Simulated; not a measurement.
# Ge6Ce2, PBE: a self-consistent calculation at fixed positions

Program: an electronic-structure code (development build), plane waves with its own PAW datasets. The cell is a crystal's, with a point defect. It was generated, and needn't be a real material.

## Input

Lengths are in Å, energies in eV and positions fractional. Keys for the starting density, mixing and convergence are left out.

```yaml
crystal:
  lattice:
    - [-4.002352, 0.050594, 0.043193]
    - [0.052327, -4.112975, 0.015309]
    - [-0.140308, 2.017371, 10.35971]
  atoms:
    - { symbol: Ge, position: [0.499764, 0.118291, 0.258144] }
    - { symbol: Ge, position: [0.44159, 0.514478, 0.09476] }
    - { symbol: Ge, position: [0.986216, 0.31647, 0.583463] }
    - { symbol: Ge, position: [0.519986, 0.935317, 0.783091] }
    - { symbol: Ce, position: [0.976077, 0.012677, 0.010798] }
    - { symbol: Ge, position: [0.999413, 0.384088, 0.769047] }
    - { symbol: Ce, position: [0.007053, 0.701346, 0.352181] }
    - { symbol: Ge, position: [0.496752, 0.811773, 0.559853] }
kpoints:
  mp_grid: { grid: [5, 5, 2], shift: [0.0, 0.0, 0.5] }
magnetization:
  spin_polarized: false
scf:
  occupations: { method: fermi_dirac }
  lower_state_search: "off"
hamiltonian:
  pseudopotentials: { kind: paw }
  xc: pbe
basis:
  ecutwfc: 420
```

## Result

- Free energy: -38921.8853 eV per cell, -4865.2357 eV per atom (its zero depends on the PAW datasets)
- Energy extrapolated to zero smearing: -38921.7023 eV per cell
- Valence electrons: 108
- k-points at the start of the run: 25
- Spin: not polarised

Electrons near each atom are the smooth valence density's integral over a sphere (radii in Å: Ge 1.40, Ce 1.40). The spheres may overlap, only waves up to 11 Å⁻¹ are summed, and the values aren't ionic charges.

| Atom | Electrons |
|---|---|
| Ge 1 | 13.00 |
| Ge 2 | 13.02 |
| Ge 3 | 13.42 |
| Ge 4 | 12.95 |
| Ce 5 | 9.41 |
| Ge 6 | 13.45 |
| Ce 7 | 9.42 |
| Ge 8 | 12.99 |

Long-wave Fourier components of the smooth valence density, as the integral over the cell of the density times exp(-iG·r), in electrons:

| h k l | d, Å | Re | Im |
|---|---|---|---|
| 0 0 1 | 10.365 | -4.96 | 7.70 |
| 0 0 2 | 5.183 | -9.50 | -14.0 |
| 0 1 0 | 4.039 | 3.44 | -3.53 |
| 0 1 -1 | 4.027 | -3.12 | -4.18 |
| 1 0 0 | 4.001 | -7.98 | -1.15 |
| 1 0 1 | 3.760 | -9.75 | 10.3 |
| 1 0 -1 | 3.705 | -1.49 | -15.2 |
| 0 1 1 | 3.546 | 0.67 | -3.31 |
| 0 1 -2 | 3.521 | -0.44 | -0.38 |
| 0 0 3 | 3.455 | -4.07 | -1.38 |
| 1 0 2 | 3.201 | 4.06 | 6.89 |
| 1 0 -2 | 3.134 | 9.71 | -9.50 |
| 0 1 2 | 2.931 | -10.5 | 20.6 |
| 0 1 -3 | 2.908 | -4.47 | -16.2 |

This state isn't known to be the ground state. Spin polarisation was switched off, and a magnetic state may lie much lower.
